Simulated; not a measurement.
# Th2Sb2, PBE: a self-consistent calculation at fixed positions

Program: an electronic-structure code (development build), plane waves with its own PAW datasets. The cell is strained, with displaced atoms. It was generated, and needn't be a real material.

## Input

Lengths are in Å, energies in eV and positions fractional. Keys for the starting density, mixing and convergence are left out.

```yaml
crystal:
  lattice:
    - [-3.053472, 0.054202, 3.140384]
    - [3.090247, 0.006251, 3.17716]
    - [-0.047951, 6.518245, 0.060453]
  atoms:
    - { symbol: Th, position: [0.004762, 0.009633, 0.992243] }
    - { symbol: Th, position: [0.504917, 0.499176, 0.504356] }
    - { symbol: Sb, position: [0.009366, 0.006027, 0.498897] }
    - { symbol: Sb, position: [0.500091, 0.466433, 0.99251] }
kpoints:
  mp_grid: { grid: [4, 4, 3], shift: [0.0, 0.0, 0.5] }
magnetization:
  spin_polarized: false
scf:
  occupations: { method: fermi_dirac }
  lower_state_search: "off"
hamiltonian:
  pseudopotentials: { kind: paw }
  xc: pbe
basis:
  ecutwfc: 420
```

## Result

- Free energy: -39439.7339 eV per cell, -9859.9335 eV per atom (its zero depends on the PAW datasets)
- Energy extrapolated to zero smearing: -39439.6995 eV per cell
- Valence electrons: 54
- k-points at the start of the run: 26
- Spin: not polarised

Electrons near each atom are the smooth valence density's integral over a sphere (radii in Å: Th 1.40, Sb 1.40). The spheres may overlap, only waves up to 11 Å⁻¹ are summed, and the values aren't ionic charges.

| Atom | Electrons |
|---|---|
| Th 1 | 8.53 |
| Th 2 | 8.52 |
| Sb 3 | 13.37 |
| Sb 4 | 13.39 |

Long-wave Fourier components of the smooth valence density, as its integral over the cell times exp(-iG·r), in electrons:

| h k l | d, Å | Re | Im |
|---|---|---|---|
| 0 0 1 | 6.517 | -0.02 | 1.24 |
| 0 1 0 | 4.430 | 0.24 | -3.33 |
| 1 0 0 | 4.378 | -0.02 | -0.67 |
| 1 0 1 | 3.675 | -10.0 | -0.16 |
| 0 1 1 | 3.668 | -9.70 | -2.53 |
| 0 1 -1 | 3.660 | -9.94 | -1.65 |
| 1 0 -1 | 3.594 | -10.1 | 0.74 |
| 0 0 2 | 3.258 | 27.9 | 1.22 |
| 1 1 0 | 3.158 | 26.6 | 0.56 |
| 1 -1 0 | 3.071 | 25.7 | -2.11 |
| 1 1 1 | 2.863 | -0.24 | 2.99 |
| 1 1 -1 | 2.821 | -0.10 | 1.76 |
| 1 -1 1 | 2.795 | -0.11 | -0.77 |
| 1 -1 -1 | 2.762 | -0.27 | -1.92 |

This state isn't known to be the ground state.
